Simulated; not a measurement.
# Se4ZnIn2, PBE with spin-orbit coupling: a self-consistent calculation at fixed positions

Program: an electronic-structure code (development build), plane waves with its own PAW datasets. The cell is a known structure type with other elements put in, at an estimated volume. It was generated, and needn't be a real material.

## Input

Lengths are in Å, energies in eV and positions fractional. Keys for the starting density, mixing and convergence are left out.

```yaml
crystal:
  lattice:
    - [4.050292, 0.0, 0.0]
    - [-2.025146, 3.507658, 0.0]
    - [-2.025146, 1.169219, 12.995999]
  atoms:
    - { symbol: Se, position: [0.459, 0.541, 0.377] }
    - { symbol: Se, position: [0.294, 0.706, 0.882] }
    - { symbol: Se, position: [0.872, 0.128, 0.616] }
    - { symbol: Se, position: [0.04, 0.96, 0.12] }
    - { symbol: Zn, position: [0.396, 0.604, 0.188] }
    - { symbol: In, position: [0.166, 0.834, 0.498] }
    - { symbol: In, position: [0.937, 0.063, 0.811] }
kpoints:
  mp_grid: { grid: [5, 5, 2], shift: [0.5, 0.5, 0.5] }
magnetization:
  noncollinear: true
  spin_orbit: true
scf:
  occupations: { method: fermi_dirac }
hamiltonian:
  pseudopotentials: { kind: paw_fr }
  xc: pbe
basis:
  ecutwfc: 420
```

## Result

- Free energy: -36398.8584 eV per cell, -5199.8369 eV per atom (its zero depends on the PAW datasets)
- Energy extrapolated to zero smearing: -36398.8483 eV per cell
- Valence electrons: 102
- k-points at the start of the run: 15
- Spin: spinor wavefunctions, with every site's spin moment under 0.01 μB

Electrons near each atom are the smooth valence density's integral over a sphere (radii in Å: Se 1.40, Zn 1.40, In 1.40). The spheres may overlap, only waves up to 11 Å⁻¹ are summed, and the values aren't ionic charges.

| Atom | Electrons |
|---|---|
| Se 1 | 14.97 |
| Se 2 | 15.12 |
| Se 3 | 15.08 |
| Se 4 | 15.02 |
| Zn 5 | 11.25 |
| In 6 | 11.30 |
| In 7 | 11.63 |

Long-wave Fourier components of the smooth valence density, as the integral over the cell of the density times exp(-iG·r), in electrons:

| h k l | d, Å | Re | Im |
|---|---|---|---|
| 0 0 1 | 12.996 | -3.29 | -0.13 |
| 0 0 2 | 6.498 | -0.38 | 0.29 |
| 0 0 3 | 4.332 | -27.2 | 0.80 |
| 1 0 0 | 3.494 | 9.98 | -18.5 |
| 0 1 0 | 3.494 | 9.98 | 18.5 |
| 1 -1 -1 | 3.494 | 9.98 | 18.5 |
| 1 0 -1 | 3.452 | 14.3 | -25.5 |
| 0 1 1 | 3.452 | 14.3 | 25.5 |
| 1 -1 0 | 3.452 | 14.3 | 25.5 |
| 1 0 1 | 3.300 | -6.02 | 8.44 |
| 0 1 -1 | 3.300 | -6.02 | -8.44 |
| 1 -1 -2 | 3.300 | -6.02 | -8.45 |
| 0 0 4 | 3.249 | -36.7 | -0.29 |
| 1 0 -2 | 3.199 | -8.84 | 17.3 |

This state isn't known to be the ground state.
